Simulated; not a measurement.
# Pb2Mg4PdPtF6, a composed functional: a self-consistent calculation at fixed positions

Program: an electronic-structure code (development build), plane waves with its own PAW datasets. The cell is a stack of two films. It was generated, and needn't be a real material.

## Input

Lengths are in Å, energies in eV and positions fractional. Keys for the starting density, mixing and convergence are left out.

```yaml
crystal:
  lattice:
    - [5.275034, 0.021901, -0.023303]
    - [0.020742, 5.112067, 0.114519]
    - [-0.047486, 0.2464, 11.085989]
  atoms:
    - { symbol: Pb, position: [0.425587, 0.216237, 0.06874] }
    - { symbol: Pb, position: [0.901625, 0.679701, 0.372062] }
    - { symbol: Mg, position: [0.905318, 0.146664, 0.238165] }
    - { symbol: Mg, position: [0.371774, 0.741135, 0.519262] }
    - { symbol: Mg, position: [0.393056, 0.667407, 0.240655] }
    - { symbol: Mg, position: [0.854259, 0.181185, 0.492686] }
    - { symbol: Pd, position: [0.530011, 0.891151, 0.710631] }
    - { symbol: Pt, position: [0.0413, 0.411084, 0.714406] }
    - { symbol: F, position: [0.171987, 0.067991, 0.773032] }
    - { symbol: F, position: [0.297906, 0.550341, 0.662235] }
    - { symbol: F, position: [0.105787, 0.532405, 0.891358] }
    - { symbol: F, position: [0.875, 0.690855, 0.628962] }
    - { symbol: F, position: [0.742817, 0.298608, 0.775981] }
    - { symbol: F, position: [0.547917, 0.716996, 0.910317] }
kpoints:
  mp_grid: { grid: [4, 4, 2], shift: [0.0, 0.5, 0.5] }
magnetization:
  spin_polarized: false
scf:
  occupations: { method: fermi_dirac }
  lower_state_search: "off"
hamiltonian:
  pseudopotentials: { kind: paw }
  xc: { exchange: r2scan, correlation: pbe }
basis:
  ecutwfc: 500
```

## Result

- Free energy: -55911.5893 eV per cell, -3993.6849 eV per atom (its zero depends on the PAW datasets)
- Energy extrapolated to zero smearing: -55911.4595 eV per cell
- Valence electrons: 146
- k-points at the start of the run: 16
- Spin: not polarised

Electrons near each atom are the smooth valence density's integral over a sphere (radii in Å: Pb 1.40, Mg 1.40, Pd 1.40, Pt 1.40, F 0.96). The spheres may overlap, only waves up to 11 Å⁻¹ are summed, and the values aren't ionic charges.

| Atom | Electrons |
|---|---|
| Pb 1 | 11.78 |
| Pb 2 | 12.19 |
| Mg 3 | 8.80 |
| Mg 4 | 9.25 |
| Mg 5 | 8.75 |
| Mg 6 | 8.78 |
| Pd 7 | 16.99 |
| Pt 8 | 18.59 |
| F 9 | 6.73 |
| F 10 | 7.15 |
| F 11 | 6.66 |
| F 12 | 6.80 |
| F 13 | 6.83 |
| F 14 | 6.62 |

Long-wave Fourier components of the smooth valence density, as its integral over the cell times exp(-iG·r), in electrons:

| h k l | d, Å | Re | Im |
|---|---|---|---|
| 0 0 1 | 11.077 | -17.9 | 32.8 |
| 0 0 2 | 5.539 | -32.1 | -10.3 |
| 1 0 0 | 5.275 | 2.64 | -2.14 |
| 0 1 0 | 5.108 | -11.3 | 9.56 |
| 1 0 -1 | 4.779 | -22.6 | -10.1 |
| 1 0 1 | 4.746 | -9.64 | -10.2 |
| 0 1 1 | 4.720 | -0.13 | -24.2 |
| 0 1 -1 | 4.562 | 2.56 | -10.0 |
| 0 1 2 | 3.841 | -7.60 | -2.28 |
| 1 0 -2 | 3.837 | 0.68 | -13.0 |
| 1 0 2 | 3.803 | -18.9 | 14.6 |
| 0 0 3 | 3.692 | 10.0 | -12.0 |
| 1 1 0 | 3.685 | -10.0 | -12.5 |
| 0 1 -2 | 3.674 | 9.62 | 6.55 |

This state isn't known to be the ground state.
